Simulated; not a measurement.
# Nd2Cr2As2O2, PBE: a self-consistent calculation at fixed positions

Program: an electronic-structure code (development build), plane waves with its own PAW datasets. The cell is strained, with displaced atoms. It was generated, and needn't be a real material.

## Input

Lengths are in Å, energies in eV and positions fractional. Keys for the starting density, mixing and convergence are left out.

```yaml
crystal:
  lattice:
    - [4.045485, 0.099632, -0.061921]
    - [0.099632, 3.987641, 0.062418]
    - [-0.138442, 0.139553, 9.156999]
  atoms:
    - { symbol: Nd, position: [0.232876, 0.245724, 0.130022] }
    - { symbol: Nd, position: [0.748124, 0.75835, 0.863915] }
    - { symbol: Cr, position: [0.746188, 0.250445, 0.495613] }
    - { symbol: Cr, position: [0.24227, 0.756237, 0.501317] }
    - { symbol: As, position: [0.240129, 0.23615, 0.672196] }
    - { symbol: As, position: [0.762909, 0.762891, 0.334094] }
    - { symbol: O, position: [0.742256, 0.24583, 0.997557] }
    - { symbol: O, position: [0.246566, 0.76038, 0.999203] }
kpoints:
  mp_grid: { grid: [5, 5, 2], shift: [0.0, 0.5, 0.5] }
magnetization:
  spin_polarized: false
scf:
  occupations: { method: fermi_dirac }
  lower_state_search: "off"
hamiltonian:
  pseudopotentials: { kind: paw }
  xc: pbe
basis:
  ecutwfc: 420
```

## Result

- Free energy: -32269.3605 eV per cell, -4033.6701 eV per atom (its zero depends on the PAW datasets)
- Energy extrapolated to zero smearing: -32268.7072 eV per cell
- Valence electrons: 98
- k-points at the start of the run: 25
- Spin: not polarised

Electrons near each atom are the smooth valence density's integral over a sphere (radii in Å: Nd 1.40, Cr 1.40, As 1.40, O 0.95). The spheres may overlap, only waves up to 11 Å⁻¹ are summed, and the values aren't ionic charges.

| Atom | Electrons |
|---|---|
| Nd 1 | 11.56 |
| Nd 2 | 11.55 |
| Cr 3 | 13.32 |
| Cr 4 | 13.32 |
| As 5 | 14.19 |
| As 6 | 14.25 |
| O 7 | 5.68 |
| O 8 | 5.68 |

Long-wave Fourier components of the smooth valence density, as the integral over the cell of the density times exp(-iG·r), in electrons:

| h k l | d, Å | Re | Im |
|---|---|---|---|
| 0 0 1 | 9.150 | -11.9 | 0.46 |
| 0 0 2 | 4.575 | 18.9 | 1.11 |
| 1 0 0 | 4.040 | 2.68 | 0.04 |
| 0 1 0 | 3.982 | 3.57 | -0.02 |
| 1 0 -1 | 3.740 | -8.66 | 0.29 |
| 0 1 1 | 3.695 | 6.88 | -0.39 |
| 1 0 1 | 3.654 | 7.35 | -1.47 |
| 0 1 -1 | 3.610 | -7.75 | -0.88 |
| 1 0 -2 | 3.077 | 30.8 | 0.80 |
| 0 1 2 | 3.053 | -29.9 | 0.32 |
| 0 0 3 | 3.050 | -0.16 | -2.10 |
| 1 0 2 | 2.982 | -31.2 | -0.43 |
| 0 1 -2 | 2.957 | 28.6 | 0.04 |
| 1 1 0 | 2.910 | -4.87 | -0.04 |

This state isn't known to be the ground state. Spin polarisation was switched off, and a magnetic state may lie much lower.
